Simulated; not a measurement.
# OC2PH3, PBE: a self-consistent calculation at fixed positions

Program: an electronic-structure code (development build), plane waves with its own PAW datasets. The system is an isolated atom, molecule or cluster in a periodic box.

## Input

Lengths are in Å, energies in eV and positions fractional. Keys for the starting density, mixing and convergence are left out.

```yaml
crystal:
  lattice:
    - [12.66744, 0.0, 0.0]
    - [0.0, 10.93622, 0.0]
    - [0.0, 0.0, 12.789421]
  atoms:
    - { symbol: O, position: [0.406218119, 0.579875516, 0.359757336], spin: 1.0 }
    - { symbol: C, position: [0.441253792, 0.518375855, 0.451062085], spin: 0.0 }
    - { symbol: C, position: [0.551360595, 0.561885708, 0.478224532], spin: 1.0 }
    - { symbol: P, position: [0.61129242, 0.505115469, 0.578446577], spin: 0.0 }
    - { symbol: H, position: [0.440474898, 0.420188698, 0.438918255], spin: 0.0 }
    - { symbol: H, position: [0.38870758, 0.540817045, 0.511788621], spin: 0.0 }
    - { symbol: H, position: [0.558252555, 0.420124484, 0.640242664], spin: 0.0 }
kpoints:
  mp_grid: { grid: [1, 1, 1], shift: [0.0, 0.0, 0.0] }
magnetization:
  spin_polarized: true
scf:
  occupations: { method: gaussian, width: 0.047 }
hamiltonian:
  pseudopotentials: { kind: paw }
  xc: pbe
basis:
  ecutwfc: 420
```

## Result

- Free energy: -1865.4291 eV per cell, -266.4899 eV per atom (its zero depends on the PAW datasets)
- Energy extrapolated to zero smearing: -1865.4291 eV per cell
- Valence electrons: 22
- k-points at the start of the run: 1
- Spin: collinear
- Total spin moment of the cell: about 2.0 μB

Electrons near each atom are the smooth valence density's integral over a sphere (radii in Å: O 0.95, C 1.06, P 1.39, H 0.66). The spheres may overlap, only waves up to 11 Å⁻¹ are summed, and the values aren't ionic charges. The spin moments are the program's own, from other spheres that don't overlap.

| Atom | Electrons | Spin moment, μB |
|---|---|---|
| O 1 | 5.54 | 0.52 |
| C 2 | 4.83 | 0.01 |
| C 3 | 3.98 | 0.37 |
| P 4 | 5.19 | 0.01 |
| H 5 | 0.89 | 0.01 |
| H 6 | 0.91 | 0.02 |
| H 7 | 0.73 | 0.08 |

Long-wave Fourier components of the smooth valence density, as its integral over the cell times exp(-iG·r), in electrons:

| h k l | d, Å | Re | Im |
|---|---|---|---|
| 0 0 1 | 12.789 | -17.9 | -3.75 |
| 1 0 0 | 12.667 | -18.3 | -1.05 |
| 0 1 0 | 10.936 | -19.7 | 4.35 |
| 1 0 1 | 9.000 | 10.4 | 3.68 |
| 1 0 -1 | 9.000 | 19.4 | -3.11 |
| 0 1 1 | 8.312 | 18.6 | -0.15 |
| 0 1 -1 | 8.312 | 13.5 | -6.45 |
| 1 1 0 | 8.278 | 17.7 | -2.80 |
| 1 -1 0 | 8.278 | 15.0 | 4.42 |
| 1 1 1 | 6.949 | -12.3 | -1.38 |
| 1 1 -1 | 6.949 | -15.9 | 6.55 |
| 1 -1 1 | 6.949 | -6.59 | -4.77 |
| 1 -1 -1 | 6.949 | -18.9 | -1.17 |
| 0 0 2 | 6.395 | 8.61 | 4.84 |

This state isn't known to be the ground state.
